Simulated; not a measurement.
# La2Se2O2, a composed functional: a self-consistent calculation at fixed positions

Program: an electronic-structure code (development build), plane waves with its own PAW datasets. The cell is a known structure type with other elements put in, then strained and with its atoms displaced. It was generated, and needn't be a real material.

## Input

Lengths are in Å, energies in eV and positions fractional. Keys for the starting density, mixing and convergence are left out.

```yaml
crystal:
  lattice:
    - [4.085006, 0.011838, 0.037126]
    - [0.011838, 4.048732, 0.006687]
    - [0.066379, 0.011956, 7.19909]
  atoms:
    - { symbol: La, position: [0.302893, 0.257475, 0.214958] }
    - { symbol: La, position: [0.816536, 0.682734, 0.818542] }
    - { symbol: Se, position: [0.296291, 0.225616, 0.631088] }
    - { symbol: Se, position: [0.827213, 0.709963, 0.368096] }
    - { symbol: O, position: [0.772977, 0.209967, 0.990834] }
    - { symbol: O, position: [0.277614, 0.750865, 0.001088] }
kpoints:
  mp_grid: { grid: [3, 3, 2], shift: [0, 0, 0] }
magnetization:
  spin_polarized: false
scf:
  occupations: { method: fermi_dirac, width: 0.0309 }
hamiltonian:
  pseudopotentials: { kind: paw }
  xc: { exchange: pbesol, correlation: pbesol, exx: { coeff: 0.276 } }
basis:
  ecutwfc: 420
```

## Result

The hybrid ran on the mesh above. Its free energy and density were then corrected to a 5×5×3 mesh, by adding the change that a PBEsol run showed between the two meshes.

- Free energy: -24398.2581 eV per cell, -4066.3763 eV per atom (its zero depends on the PAW datasets)
- Valence electrons: 66
- k-points at the start of the run: 10
- Spin: not polarised

Electrons near each atom are the smooth valence density's integral over a sphere (radii in Å: La 1.40, Se 1.40, O 0.95). The spheres may overlap, only waves up to 11 Å⁻¹ are summed, and the values aren't ionic charges.

| Atom | Electrons |
|---|---|
| La 1 | 8.15 |
| La 2 | 8.24 |
| Se 3 | 14.91 |
| Se 4 | 14.95 |
| O 5 | 5.64 |
| O 6 | 5.63 |

Long-wave Fourier components of the smooth valence density, as its integral over the cell times exp(-iG·r), in electrons:

| h k l | d, Å | Re | Im |
|---|---|---|---|
| 0 0 1 | 7.198 | -2.78 | -0.34 |
| 1 0 0 | 4.084 | 2.66 | -1.12 |
| 0 1 0 | 4.049 | -2.67 | -0.62 |
| 0 0 2 | 3.599 | 0.01 | 2.32 |
| 1 0 1 | 3.581 | 5.83 | -1.48 |
| 0 1 1 | 3.534 | 9.42 | 3.14 |
| 1 0 -1 | 3.525 | -8.02 | 4.63 |
| 0 1 -1 | 3.524 | -7.24 | -0.72 |
| 1 1 0 | 2.884 | -19.1 | 4.94 |
| 1 -1 0 | 2.867 | 14.9 | -13.0 |
| 1 0 2 | 2.725 | -23.2 | 10.0 |
| 0 1 2 | 2.694 | -20.5 | -3.83 |
| 1 1 1 | 2.691 | 21.5 | -2.44 |
| 0 1 -2 | 2.686 | 25.0 | 5.90 |

This state isn't known to be the ground state.
